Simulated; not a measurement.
# WP, r2SCAN: a self-consistent calculation at fixed positions

Program: an electronic-structure code (development build), plane waves with its own PAW datasets. The cell is a known structure type with other elements put in, then strained and with its atoms displaced. It was generated, and needn't be a real material.

## Input

Lengths are in Å, energies in eV and positions fractional. Keys for the starting density, mixing and convergence are left out.

```yaml
crystal:
  lattice:
    - [3.291359, 0.037129, 0.033525]
    - [-1.613525, 2.782685, -0.072058]
    - [0.033192, -0.063216, 3.171553]
  atoms:
    - { symbol: W, position: [0.009379, 0.018383, 0.011484] }
    - { symbol: P, position: [0.32332, 0.690699, 0.491123] }
kpoints:
  mp_grid: { grid: [6, 6, 6], shift: [0.5, 0.5, 0.5] }
magnetization:
  spin_polarized: false
scf:
  occupations: { method: cold, width: 0.0188 }
  lower_state_search: "off"
hamiltonian:
  pseudopotentials: { kind: paw }
  xc: r2scan
basis:
  ecutwfc: 500
```

## Result

- Free energy: -11157.1709 eV per cell, -5578.5855 eV per atom (its zero depends on the PAW datasets)
- Energy extrapolated to zero smearing: -11157.1709 eV per cell
- Valence electrons: 19
- k-points at the start of the run: 108
- Spin: not polarised

Electrons near each atom are the smooth valence density's integral over a sphere (radii in Å: W 1.40, P 1.39). The spheres may overlap, only waves up to 11 Å⁻¹ are summed, and the values aren't ionic charges.

| Atom | Electrons |
|---|---|
| W 1 | 12.74 |
| P 2 | 5.35 |

Long-wave Fourier components of the smooth valence density, as its integral over the cell times exp(-iG·r), in electrons:

| h k l | d, Å | Re | Im |
|---|---|---|---|
| 0 0 1 | 3.169 | 5.82 | -0.70 |
| 1 0 0 | 2.866 | 6.24 | -1.85 |
| 1 -1 0 | 2.808 | 5.73 | 1.48 |
| 0 1 0 | 2.799 | 6.15 | 0.61 |
| 1 -1 1 | 2.143 | 4.85 | -0.47 |
| 0 1 -1 | 2.141 | 4.62 | -0.72 |
| 1 0 -1 | 2.128 | 4.65 | 0.52 |
| 1 0 1 | 2.124 | 4.53 | -0.10 |
| 1 -1 -1 | 2.063 | 4.33 | 0.21 |
| 0 1 1 | 2.058 | 4.18 | -1.13 |
| 2 -1 0 | 1.645 | 2.33 | -0.01 |
| 1 1 0 | 1.640 | 2.29 | -0.40 |
| 1 -2 0 | 1.607 | 2.08 | 0.34 |
| 0 0 2 | 1.585 | 1.89 | -0.31 |

This state isn't known to be the ground state.
